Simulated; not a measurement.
# Pd4Se2La4, a composed functional: a self-consistent calculation at fixed positions

Program: an electronic-structure code (development build), plane waves with its own PAW datasets. The cell is a known structure type with other elements put in, at an estimated volume. It was generated, and needn't be a real material.

## Input

Lengths are in Å, energies in eV and positions fractional. Keys for the starting density, mixing and convergence are left out.

```yaml
crystal:
  lattice:
    - [7.742388, 0.0, 0.0]
    - [0.0, 7.742388, 0.0]
    - [0.0, 0.0, 3.830442]
  atoms:
    - { symbol: Pd, position: [0.3767, 0.8767, 0.0] }
    - { symbol: Pd, position: [0.1233, 0.3767, 0.0] }
    - { symbol: Pd, position: [0.6233, 0.1233, 0.0] }
    - { symbol: Pd, position: [0.8767, 0.6233, 0.0] }
    - { symbol: Se, position: [0.0, 0.0, 0.0] }
    - { symbol: Se, position: [0.5, 0.5, 0.0] }
    - { symbol: La, position: [0.1778, 0.6778, 0.5] }
    - { symbol: La, position: [0.3222, 0.1778, 0.5] }
    - { symbol: La, position: [0.8222, 0.3222, 0.5] }
    - { symbol: La, position: [0.6778, 0.8222, 0.5] }
kpoints:
  mp_grid: { grid: [3, 3, 5], shift: [0.5, 0.5, 0.5] }
magnetization:
  spin_polarized: false
scf:
  occupations: { method: fermi_dirac, width: 0.0358 }
  lower_state_search: "off"
hamiltonian:
  pseudopotentials: { kind: paw }
  xc: { exchange: rpw86, correlation: lda }
basis:
  ecutwfc: 420
```

## Result

- Free energy: -64857.1382 eV per cell, -6485.7138 eV per atom (its zero depends on the PAW datasets)
- Energy extrapolated to zero smearing: -64857.1238 eV per cell
- Valence electrons: 148
- k-points at the start of the run: 9
- Spin: not polarised

Electrons near each atom are the smooth valence density's integral over a sphere (radii in Å: Pd 1.40, Se 1.40, La 1.40). The spheres may overlap, only waves up to 11 Å⁻¹ are summed, and the values aren't ionic charges.

| Atom | Electrons |
|---|---|
| Pd 1 | 17.50 |
| Pd 2 | 17.50 |
| Pd 3 | 17.50 |
| Pd 4 | 17.50 |
| Se 5 | 15.05 |
| Se 6 | 15.05 |
| La 7 | 8.32 |
| La 8 | 8.32 |
| La 9 | 8.32 |
| La 10 | 8.32 |

Long-wave Fourier components of the smooth valence density, as its integral over the cell times exp(-iG·r), in electrons:

| h k l | d, Å | Re | Im |
|---|---|---|---|
| 1 1 0 | 5.475 | -9.94 | 0.00 |
| 1 -1 0 | 5.475 | -9.94 | 0.00 |
| 0 2 0 | 3.871 | 12.3 | 0.00 |
| 2 0 0 | 3.871 | 12.3 | 0.00 |
| 0 0 1 | 3.830 | 57.3 | 0.00 |
| 1 2 0 | 3.462 | 22.2 | 0.00 |
| 1 -2 0 | 3.462 | -22.2 | 0.00 |
| 2 1 0 | 3.462 | -22.2 | 0.00 |
| 2 -1 0 | 3.462 | 22.2 | 0.00 |
| 1 1 1 | 3.139 | 1.12 | 0.00 |
| 1 1 -1 | 3.139 | 1.12 | 0.00 |
| 1 -1 1 | 3.139 | 1.12 | 0.00 |
| 1 -1 -1 | 3.139 | 1.12 | 0.00 |
| 2 2 0 | 2.737 | 26.0 | 0.00 |

This state isn't known to be the ground state.
